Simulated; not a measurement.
# IrCd2Na3F6, a composed functional +U: a self-consistent calculation at fixed positions

Program: an electronic-structure code (development build), plane waves with its own PAW datasets. The cell is a known structure type with other elements put in, at an estimated volume. It was generated, and needn't be a real material.

## Input

Lengths are in Å, energies in eV and positions fractional. Keys for the starting density, mixing and convergence are left out.

```yaml
crystal:
  lattice:
    - [2.951498, 5.0988, 0.0]
    - [2.951498, -5.0988, 0.0]
    - [2.023353, 0.0, -5.574239]
  atoms:
    - { symbol: Ir, position: [0.0, 0.0, 0.0] }
    - { symbol: Cd, position: [0.66744, 0.33256, 0.0] }
    - { symbol: Cd, position: [0.33256, 0.66744, 0.0] }
    - { symbol: Na, position: [0.5, 0.5, 0.5] }
    - { symbol: Na, position: [0.8322, 0.1678, 0.5] }
    - { symbol: Na, position: [0.1678, 0.8322, 0.5] }
    - { symbol: F, position: [0.6362, 0.9292, 0.2153] }
    - { symbol: F, position: [0.0708, 0.3638, 0.7847] }
    - { symbol: F, position: [0.3638, 0.0708, 0.7847] }
    - { symbol: F, position: [0.9292, 0.6362, 0.2153] }
    - { symbol: F, position: [0.7788, 0.7788, 0.7946] }
    - { symbol: F, position: [0.2212, 0.2212, 0.2054] }
kpoints:
  mp_grid: { grid: [4, 4, 3], shift: [0.0, 0.0, 0.0] }
magnetization:
  spin_polarized: false
scf:
  occupations: { method: fermi_dirac }
  lower_state_search: "off"
hamiltonian:
  pseudopotentials: { kind: paw }
  xc: { exchange: { rpbe: 0.27, rpw86: 0.73 }, correlation: lda }
  hubbard:
    projectors: all-electron-ortho-atomic
    sites: [{ species: Ir, l: d, u_eff: 1.91 }]
basis:
  ecutwfc: 420
```

## Result

- Free energy: -38231.0571 eV per cell, -3185.9214 eV per atom (its zero depends on the PAW datasets)
- Energy extrapolated to zero smearing: -38230.9888 eV per cell
- Valence electrons: 126
- k-points at the start of the run: 17
- Spin: not polarised

Electrons near each atom are the smooth valence density's integral over a sphere (radii in Å: Ir 1.40, Cd 1.40, Na 1.40, F 0.96). The spheres may overlap, only waves up to 11 Å⁻¹ are summed, and the values aren't ionic charges.

| Atom | Electrons |
|---|---|
| Ir 1 | 16.04 |
| Cd 2 | 18.73 |
| Cd 3 | 18.73 |
| Na 4 | 8.29 |
| Na 5 | 8.29 |
| Na 6 | 8.29 |
| F 7 | 6.74 |
| F 8 | 6.74 |
| F 9 | 6.74 |
| F 10 | 6.74 |
| F 11 | 6.75 |
| F 12 | 6.75 |

Eigenvalues of the Hubbard occupation matrices (for one spin):

- Ir 1 5d: 0.36 0.44 1.00 1.00 1.00

Long-wave Fourier components of the smooth valence density, as its integral over the cell times exp(-iG·r), in electrons:

| h k l | d, Å | Re | Im |
|---|---|---|---|
| 0 0 1 | 5.574 | 34.8 | 0.00 |
| 1 -1 0 | 5.099 | 2.21 | 0.00 |
| 0 1 0 | 4.874 | 2.18 | 0.00 |
| 1 0 0 | 4.874 | 2.18 | 0.00 |
| 0 1 1 | 4.376 | 0.80 | 0.00 |
| 1 0 1 | 4.376 | 0.80 | 0.00 |
| 1 -1 1 | 3.762 | -1.63 | 0.00 |
| 1 -1 -1 | 3.762 | -1.63 | 0.00 |
| 0 1 -1 | 3.222 | -4.64 | 0.00 |
| 1 0 -1 | 3.222 | -4.64 | 0.00 |
| 1 1 1 | 2.911 | 14.1 | 0.00 |
| 1 -2 0 | 2.898 | 14.2 | 0.00 |
| 2 -1 0 | 2.898 | 14.2 | 0.00 |
| 0 1 2 | 2.809 | -7.81 | 0.00 |

This state isn't known to be the ground state.
